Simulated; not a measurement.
# In2Ge2O7, a composed functional: a self-consistent calculation at fixed positions

Program: an electronic-structure code (development build), plane waves with its own PAW datasets. The cell is strained, with displaced atoms. It was generated, and needn't be a real material.

## Input

Lengths are in Å, energies in eV and positions fractional. Keys for the starting density, mixing and convergence are left out.

```yaml
crystal:
  lattice:
    - [3.372039, 4.409982, -0.101625]
    - [3.358346, -4.399608, -0.021502]
    - [1.166743, 0.045512, -4.80144]
  atoms:
    - { symbol: In, position: [0.314425, 0.69283, 0.996059] }
    - { symbol: In, position: [0.702005, 0.295729, 0.001172] }
    - { symbol: Ge, position: [0.242321, 0.236006, 0.603475] }
    - { symbol: Ge, position: [0.771657, 0.759356, 0.427569] }
    - { symbol: O, position: [0.018459, 0.997162, 0.489792] }
    - { symbol: O, position: [0.4222, 0.408685, 0.244159] }
    - { symbol: O, position: [0.572351, 0.572049, 0.711605] }
    - { symbol: O, position: [0.412216, 0.082115, 0.761587] }
    - { symbol: O, position: [0.91654, 0.592411, 0.204119] }
    - { symbol: O, position: [0.5897, 0.928372, 0.229962] }
    - { symbol: O, position: [0.081819, 0.444892, 0.789885] }
kpoints:
  mp_grid: { grid: [4, 4, 4], shift: [0.0, 0.0, 0.0] }
magnetization:
  spin_polarized: false
scf:
  occupations: { method: tetrahedron }
  lower_state_search: "off"
hamiltonian:
  pseudopotentials: { kind: paw }
  xc: { exchange: r2scan, correlation: pbe }
basis:
  ecutwfc: 500
```

## Result

- Free energy: -23809.5711 eV per cell, -2164.5065 eV per atom (its zero depends on the PAW datasets)
- Valence electrons: 96
- k-points at the start of the run: 36
- Spin: not polarised

Electrons near each atom are the smooth valence density's integral over a sphere (radii in Å: In 1.40, Ge 1.40, O 0.95). The spheres may overlap, only waves up to 11 Å⁻¹ are summed, and the values aren't ionic charges.

| Atom | Electrons |
|---|---|
| In 1 | 11.51 |
| In 2 | 11.56 |
| Ge 3 | 14.63 |
| Ge 4 | 15.08 |
| O 5 | 5.88 |
| O 6 | 5.81 |
| O 7 | 5.93 |
| O 8 | 5.89 |
| O 9 | 5.81 |
| O 10 | 5.76 |
| O 11 | 5.77 |

Long-wave Fourier components of the smooth valence density, as its integral over the cell times exp(-iG·r), in electrons:

| h k l | d, Å | Re | Im |
|---|---|---|---|
| 0 1 0 | 5.239 | -8.99 | 0.17 |
| 1 0 0 | 5.232 | -9.16 | -0.45 |
| 0 0 1 | 4.779 | -2.14 | 1.53 |
| 1 -1 0 | 4.404 | 12.1 | -2.10 |
| 1 0 1 | 3.980 | 6.50 | -1.12 |
| 0 1 1 | 3.929 | 2.23 | -2.55 |
| 1 -1 1 | 3.268 | -36.7 | 2.96 |
| 1 1 0 | 3.256 | -12.5 | 1.69 |
| 0 1 -1 | 3.233 | -25.4 | -0.58 |
| 1 -1 -1 | 3.210 | -36.1 | 2.22 |
| 1 0 -1 | 3.203 | -25.1 | 0.18 |
| 1 1 1 | 3.079 | 32.0 | -0.33 |
| 1 -2 0 | 2.678 | 9.97 | -1.21 |
| 2 -1 0 | 2.675 | 9.11 | -2.70 |

This state isn't known to be the ground state.
